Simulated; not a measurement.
# BaNiGe3, PBE +U with spin-orbit coupling: a self-consistent calculation at fixed positions

Program: an electronic-structure code (development build), plane waves with its own PAW datasets. The cell is a known structure type with other elements put in, then strained and with its atoms displaced. It was generated, and needn't be a real material.

## Input

Lengths are in Å, energies in eV and positions fractional. Keys for the starting density, mixing and convergence are left out.

```yaml
crystal:
  lattice:
    - [0.021675, 4.610849, 0.005761]
    - [4.419419, 0.021675, -0.161098]
    - [2.401183, 2.309802, -5.286019]
  atoms:
    - { symbol: Ba, position: [0.011468, 0.976648, 0.993443] }
    - { symbol: Ni, position: [0.608787, 0.597813, 0.709961], spin: 2, spin_axis: [0.38429, 0.36966, -0.84598] }
    - { symbol: Ge, position: [0.404181, 0.382519, 0.185239] }
    - { symbol: Ge, position: [0.752891, 0.224189, 0.480197] }
    - { symbol: Ge, position: [0.209193, 0.798748, 0.512718] }
kpoints:
  mp_grid: { grid: [4, 5, 4], shift: [0.0, 0.0, 0.0] }
magnetization:
  noncollinear: true
  spin_orbit: true
scf:
  occupations: { method: fermi_dirac, width: 0.0133 }
hamiltonian:
  pseudopotentials: { kind: paw_fr }
  xc: pbe
  hubbard:
    projectors: all-electron-ortho-atomic
    sites: [{ species: Ni, l: d, u_eff: 2.94 }]
basis:
  ecutwfc: 420
```

## Result

- Free energy: -24680.0853 eV per cell, -4936.0171 eV per atom (its zero depends on the PAW datasets)
- Energy extrapolated to zero smearing: -24680.0849 eV per cell
- Valence electrons: 70
- k-points at the start of the run: 80
- Spin: spinor wavefunctions, with every site's spin moment under 0.01 μB

Electrons near each atom are the smooth valence density's integral over a sphere (radii in Å: Ba 1.40, Ni 1.38, Ge 1.40). The spheres may overlap, only waves up to 11 Å⁻¹ are summed, and the values aren't ionic charges.

| Atom | Electrons |
|---|---|
| Ba 1 | 7.41 |
| Ni 2 | 17.70 |
| Ge 3 | 12.97 |
| Ge 4 | 12.86 |
| Ge 5 | 12.94 |

Eigenvalues of the Hubbard occupation matrices (spin and orbital together):

- Ni 2 3d: 0.84 0.84 0.90 0.90 0.92 0.92 0.92 0.92 0.94 0.94

Long-wave Fourier components of the smooth valence density, as its integral over the cell times exp(-iG·r), in electrons:

| h k l | d, Å | Re | Im |
|---|---|---|---|
| 0 0 1 | 5.198 | -16.6 | 4.43 |
| 1 0 0 | 4.220 | -12.8 | 3.37 |
| 1 0 1 | 4.210 | -11.4 | -8.39 |
| 0 1 1 | 4.169 | -17.8 | -8.45 |
| 0 1 0 | 3.961 | -10.5 | 1.78 |
| 1 1 1 | 3.203 | 6.24 | 7.90 |
| 1 -1 0 | 3.172 | 9.27 | -6.67 |
| 0 1 2 | 2.824 | 24.2 | 8.33 |
| 1 1 2 | 2.789 | 16.4 | 3.74 |
| 1 0 -1 | 2.774 | 10.9 | -2.00 |
| 1 -1 -1 | 2.774 | 19.6 | -2.54 |
| 1 0 2 | 2.766 | 16.0 | 6.59 |
| 1 1 0 | 2.668 | 26.0 | -2.59 |
| 1 -1 1 | 2.646 | 19.4 | 7.15 |

This state isn't known to be the ground state.
